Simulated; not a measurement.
# F12Ta2Ag2, r2SCAN: a self-consistent calculation at fixed positions

Program: an electronic-structure code (development build), plane waves with its own PAW datasets. The cell is a slab in vacuum. It was generated, and needn't be a real material.

## Input

Lengths are in Å, energies in eV and positions fractional. Keys for the starting density, mixing and convergence are left out.

```yaml
crystal:
  lattice:
    - [5.003939, 0.0, 0.0]
    - [0.012176, 9.551594, 0.0]
    - [0.0, 0.0, 20.97600532]
  atoms:
    - { symbol: F, position: [0.736379, 0.003131, 0.57513562] }
    - { symbol: F, position: [0.706022, 0.505141, 0.46592783] }
    - { symbol: F, position: [0.302353, 0.013712, 0.46915052] }
    - { symbol: F, position: [0.26343, 0.502349, 0.56303908] }
    - { symbol: F, position: [0.186774, 0.130436, 0.59477508] }
    - { symbol: F, position: [0.803884, 0.632252, 0.59248078] }
    - { symbol: F, position: [0.813537, 0.143749, 0.44559451] }
    - { symbol: F, position: [0.2193, 0.642135, 0.4547333] }
    - { symbol: F, position: [0.792156, 0.360063, 0.59111487] }
    - { symbol: F, position: [0.186976, 0.887172, 0.59362019] }
    - { symbol: F, position: [0.177136, 0.373604, 0.4562483] }
    - { symbol: F, position: [0.800609, 0.834246, 0.44573328] }
    - { symbol: Ta, position: [0.975186, 0.004603, 0.40627888] }
    - { symbol: Ta, position: [0.025077, 0.497505, 0.40522492] }
    - { symbol: Ag, position: [0.493768, 0.255104, 0.52671217] }
    - { symbol: Ag, position: [0.51109, 0.749428, 0.52299519] }
kpoints:
  mp_grid: { grid: [4, 2, 1], shift: [0.5, 0.5, 0.0] }
magnetization:
  spin_polarized: false
scf:
  occupations: { method: fermi_dirac, width: 0.0114 }
  lower_state_search: "off"
hamiltonian:
  pseudopotentials: { kind: paw }
  xc: r2scan
efield:
  axis: 3
  dipole_correction: true
  amplitude: 0.01
basis:
  ecutwfc: 500
```

## Result

- Free energy: -44788.5961 eV per cell, -2799.2873 eV per atom (its zero depends on the PAW datasets)
- Energy extrapolated to zero smearing: -44788.5831 eV per cell
- Valence electrons: 148
- k-points at the start of the run: 4
- Spin: not polarised

Electrons near each atom are the smooth valence density's integral over a sphere (radii in Å: F 0.96, Ta 1.40, Ag 1.40). The spheres may overlap, only waves up to 11 Å⁻¹ are summed, and the values aren't ionic charges.

| Atom | Electrons |
|---|---|
| F 1 | 6.43 |
| F 2 | 6.63 |
| F 3 | 6.62 |
| F 4 | 6.46 |
| F 5 | 6.40 |
| F 6 | 6.42 |
| F 7 | 6.79 |
| F 8 | 6.68 |
| F 9 | 6.44 |
| F 10 | 6.38 |
| F 11 | 6.78 |
| F 12 | 6.68 |
| Ta 13 | 11.30 |
| Ta 14 | 11.36 |
| Ag 15 | 17.63 |
| Ag 16 | 17.63 |

Long-wave Fourier components of the smooth valence density, as its integral over the cell times exp(-iG·r), in electrons:

| h k l | d, Å | Re | Im |
|---|---|---|---|
| 0 0 1 | 20.976 | -134 | 1.99 |
| 0 0 2 | 10.488 | 97.8 | -4.11 |
| 0 1 0 | 9.552 | -1.19 | -0.74 |
| 0 1 1 | 8.693 | 2.40 | 1.51 |
| 0 1 -1 | 8.693 | 0.90 | -0.66 |
| 0 1 2 | 7.062 | -4.30 | -1.28 |
| 0 1 -2 | 7.062 | -1.31 | 1.93 |
| 0 0 3 | 6.992 | -51.8 | 5.17 |
| 0 1 3 | 5.642 | 6.23 | 0.17 |
| 0 1 -3 | 5.642 | 2.00 | -2.45 |
| 0 0 4 | 5.244 | 9.92 | -3.44 |
| 1 0 0 | 5.004 | -0.58 | 0.91 |
| 1 0 1 | 4.867 | 5.37 | -13.3 |
| 1 0 -1 | 4.867 | 5.12 | 12.3 |

This state isn't known to be the ground state.
